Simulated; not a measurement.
# O6Ho2H6, r2SCAN: a self-consistent calculation at fixed positions

Program: an electronic-structure code (development build), plane waves with its own PAW datasets. The cell comes from a database entry, at a slightly scaled volume.

## Input

Lengths are in Å, energies in eV and positions fractional. Keys for the starting density, mixing and convergence are left out.

```yaml
crystal:
  lattice:
    - [6.330445, 0.0, 0.0]
    - [-3.165223, 5.482331, 0.0]
    - [0.0, 0.0, 3.589542]
  atoms:
    - { symbol: O, position: [0.3951, 0.3112, 0.25] }
    - { symbol: O, position: [0.0839, 0.3951, 0.75] }
    - { symbol: O, position: [0.6888, 0.0839, 0.25] }
    - { symbol: O, position: [0.6049, 0.6888, 0.75] }
    - { symbol: O, position: [0.9161, 0.6049, 0.25] }
    - { symbol: O, position: [0.3112, 0.9161, 0.75] }
    - { symbol: Ho, position: [0.33333, 0.66667, 0.25] }
    - { symbol: Ho, position: [0.66666, 0.33333, 0.75] }
    - { symbol: H, position: [0.277054, 0.135931, 0.25] }
    - { symbol: H, position: [0.141123, 0.277054, 0.75] }
    - { symbol: H, position: [0.864069, 0.141123, 0.25] }
    - { symbol: H, position: [0.722946, 0.864069, 0.75] }
    - { symbol: H, position: [0.858877, 0.722946, 0.25] }
    - { symbol: H, position: [0.135931, 0.858877, 0.75] }
kpoints:
  mp_grid: { grid: [4, 4, 5], shift: [0.0, 0.0, 0.0] }
magnetization:
  spin_polarized: false
scf:
  occupations: { method: fermi_dirac }
  lower_state_search: standard
hamiltonian:
  pseudopotentials: { kind: paw }
  xc: r2scan
basis:
  ecutwfc: 500
```

## Result

- Free energy: -26174.6539 eV per cell, -1869.6181 eV per atom (its zero depends on the PAW datasets)
- Energy extrapolated to zero smearing: -26174.2872 eV per cell
- Valence electrons: 84
- k-points at the start of the run: 42 (the crystal's symmetry wasn't imposed)
- Spin: not polarised

Electrons near each atom are the smooth valence density's integral over a sphere (radii in Å: O 0.95, Ho 1.40, H 0.66). The spheres may overlap, only waves up to 11 Å⁻¹ are summed, and the values aren't ionic charges.

| Atom | Electrons |
|---|---|
| O 1 | 5.86 |
| O 2 | 5.86 |
| O 3 | 5.87 |
| O 4 | 5.86 |
| O 5 | 5.86 |
| O 6 | 5.87 |
| Ho 7 | 18.72 |
| Ho 8 | 18.72 |
| H 9 | 1.03 |
| H 10 | 1.03 |
| H 11 | 1.03 |
| H 12 | 1.03 |
| H 13 | 1.03 |
| H 14 | 1.03 |

Long-wave Fourier components of the smooth valence density, as its integral over the cell times exp(-iG·r), in electrons:

| h k l | d, Å | Re | Im |
|---|---|---|---|
| 0 1 0 | 5.482 | -19.5 | 0.00 |
| 1 -1 0 | 5.482 | -19.5 | 0.00 |
| 1 0 0 | 5.482 | -19.5 | 0.00 |
| 1 -2 0 | 3.165 | 16.5 | 0.00 |
| 1 1 0 | 3.165 | 16.5 | 0.00 |
| 2 -1 0 | 3.165 | 16.5 | 0.00 |
| 0 1 1 | 3.003 | 15.3 | 0.02 |
| 0 1 -1 | 3.003 | -15.3 | 0.02 |
| 1 -1 1 | 3.003 | 15.3 | 0.02 |
| 1 -1 -1 | 3.003 | -15.3 | 0.02 |
| 1 0 1 | 3.003 | -15.3 | -0.02 |
| 1 0 -1 | 3.003 | 15.3 | -0.02 |
| 0 2 0 | 2.741 | -13.8 | 0.00 |
| 2 -2 0 | 2.741 | -13.8 | 0.00 |

This state isn't known to be the ground state.
